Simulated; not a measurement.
# Te4In2Cr, PBEsol: a self-consistent calculation at fixed positions

Program: an electronic-structure code (development build), plane waves with its own PAW datasets. The cell is a crystal's, with a point defect. It was generated, and needn't be a real material.

## Input

Lengths are in Å, energies in eV and positions fractional. Keys for the starting density, mixing and convergence are left out.

```yaml
crystal:
  lattice:
    - [0.024246, 6.076618, 0.03289]
    - [6.03837, 0.024246, 0.013898]
    - [3.017415, 3.017552, -5.976693]
  atoms:
    - { symbol: Te, position: [0.526161, 0.497201, 0.960462] }
    - { symbol: In, position: [0.798072, 0.243227, 0.499775] }
    - { symbol: Cr, position: [0.039433, 0.992369, 0.988769] }
    - { symbol: Te, position: [0.3418, 0.342845, 0.793681] }
    - { symbol: Te, position: [0.613004, 0.139835, 0.256384] }
    - { symbol: In, position: [0.906589, 0.903468, 0.726138] }
    - { symbol: Te, position: [0.114451, 0.615091, 0.295865] }
kpoints:
  mp_grid: { grid: [4, 4, 3], shift: [0.0, 0.0, 0.0] }
magnetization:
  spin_polarized: false
scf:
  occupations: { method: fermi_dirac }
  lower_state_search: "off"
hamiltonian:
  pseudopotentials: { kind: paw }
  xc: pbesol
basis:
  ecutwfc: 420
```

## Result

- Free energy: -41999.2376 eV per cell, -5999.8911 eV per atom (its zero depends on the PAW datasets)
- Energy extrapolated to zero smearing: -41999.1067 eV per cell
- Valence electrons: 104
- k-points at the start of the run: 26
- Spin: not polarised

Electrons near each atom are the smooth valence density's integral over a sphere (radii in Å: Te 1.40, In 1.40, Cr 1.40). The spheres may overlap, only waves up to 11 Å⁻¹ are summed, and the values aren't ionic charges.

| Atom | Electrons |
|---|---|
| Te 1 | 14.40 |
| In 2 | 11.89 |
| Cr 3 | 13.33 |
| Te 4 | 14.44 |
| Te 5 | 14.16 |
| In 6 | 11.70 |
| Te 7 | 14.24 |

Long-wave Fourier components of the smooth valence density, as its integral over the cell times exp(-iG·r), in electrons:

| h k l | d, Å | Re | Im |
|---|---|---|---|
| 0 0 1 | 6.000 | 12.2 | 1.51 |
| 1 0 0 | 5.445 | 3.67 | 4.05 |
| 0 1 0 | 5.404 | -0.52 | -16.6 |
| 1 0 1 | 5.397 | -4.92 | -12.8 |
| 0 1 1 | 5.384 | 0.96 | 5.40 |
| 1 1 1 | 4.300 | 16.2 | 0.16 |
| 1 -1 0 | 4.266 | 11.2 | -4.34 |
| 1 1 0 | 3.513 | 26.5 | 33.0 |
| 1 -1 -1 | 3.484 | 33.8 | -49.9 |
| 1 1 2 | 3.477 | 20.5 | -38.0 |
| 1 -1 1 | 3.470 | 31.6 | 34.6 |
| 1 0 -1 | 3.358 | -10.6 | -10.1 |
| 0 1 -1 | 3.342 | -3.16 | 3.46 |
| 0 1 2 | 3.328 | 2.30 | -14.9 |

This state isn't known to be the ground state.
